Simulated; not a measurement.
# La4CuLiO8, r2SCAN: a self-consistent calculation at fixed positions

Program: an electronic-structure code (development build), plane waves with its own PAW datasets. The cell is strained, with displaced atoms. It was generated, and needn't be a real material.

## Input

Lengths are in Å, energies in eV and positions fractional. Keys for the starting density, mixing and convergence are left out.

```yaml
crystal:
  lattice:
    - [-5.22706, 0.016197, -0.004869]
    - [0.016195, -5.168466, 0.012057]
    - [-0.002, 2.569132, 6.461697]
  atoms:
    - { symbol: La, position: [0.987381, 0.400981, 0.718119] }
    - { symbol: La, position: [0.006535, 0.625308, 0.293375] }
    - { symbol: La, position: [0.494044, 0.867354, 0.717643] }
    - { symbol: La, position: [0.503681, 0.14881, 0.265525] }
    - { symbol: Cu, position: [0.971743, 0.000365, 0.980986] }
    - { symbol: Li, position: [0.516606, 0.483226, 0.976631] }
    - { symbol: O, position: [0.714839, 0.782976, 0.987908] }
    - { symbol: O, position: [0.25191, 0.2556, 0.009259] }
    - { symbol: O, position: [0.728972, 0.217389, 0.96945] }
    - { symbol: O, position: [0.245216, 0.757035, 0.995826] }
    - { symbol: O, position: [0.985689, 0.18576, 0.37929] }
    - { symbol: O, position: [0.997196, 0.844256, 0.643769] }
    - { symbol: O, position: [0.450076, 0.664038, 0.33359] }
    - { symbol: O, position: [0.489621, 0.312733, 0.622517] }
kpoints:
  mp_grid: { grid: [4, 4, 3], shift: [0.5, 0.0, 0.5] }
magnetization:
  spin_polarized: false
scf:
  occupations: { method: fermi_dirac }
  lower_state_search: "off"
hamiltonian:
  pseudopotentials: { kind: paw }
  xc: r2scan
basis:
  ecutwfc: 500
```

## Result

- Free energy: -36463.2503 eV per cell, -2604.5179 eV per atom (its zero depends on the PAW datasets)
- Energy extrapolated to zero smearing: -36463.2489 eV per cell
- Valence electrons: 114
- k-points at the start of the run: 24
- Spin: not polarised

Electrons near each atom are the smooth valence density's integral over a sphere (radii in Å: La 1.40, Cu 1.40, Li 1.40, O 0.95). The spheres may overlap, only waves up to 11 Å⁻¹ are summed, and the values aren't ionic charges.

| Atom | Electrons |
|---|---|
| La 1 | 8.31 |
| La 2 | 8.27 |
| La 3 | 8.31 |
| La 4 | 8.31 |
| Cu 5 | 20.26 |
| Li 6 | 4.63 |
| O 7 | 5.83 |
| O 8 | 5.73 |
| O 9 | 5.86 |
| O 10 | 5.71 |
| O 11 | 5.72 |
| O 12 | 5.74 |
| O 13 | 5.70 |
| O 14 | 5.70 |

Long-wave Fourier components of the smooth valence density, as the integral over the cell of the density times exp(-iG·r), in electrons:

| h k l | d, Å | Re | Im |
|---|---|---|---|
| 0 0 1 | 6.468 | 21.6 | 3.42 |
| 1 0 0 | 5.227 | 12.6 | 1.68 |
| 0 1 0 | 4.807 | 15.2 | -0.78 |
| 0 1 -1 | 4.792 | 18.3 | -2.56 |
| 1 0 -1 | 4.069 | 13.2 | 0.65 |
| 1 0 1 | 4.062 | 6.80 | 6.19 |
| 1 -1 0 | 3.550 | 9.41 | 4.32 |
| 1 -1 1 | 3.541 | 14.3 | 6.12 |
| 1 1 0 | 3.527 | 13.7 | 6.42 |
| 1 1 -1 | 3.523 | 11.0 | 2.64 |
| 0 1 1 | 3.318 | 14.5 | 4.23 |
| 0 1 -2 | 3.303 | 16.1 | -4.64 |
| 0 0 2 | 3.234 | 15.1 | 5.44 |
| 1 -1 -1 | 2.808 | 10.5 | 2.12 |

This state isn't known to be the ground state.
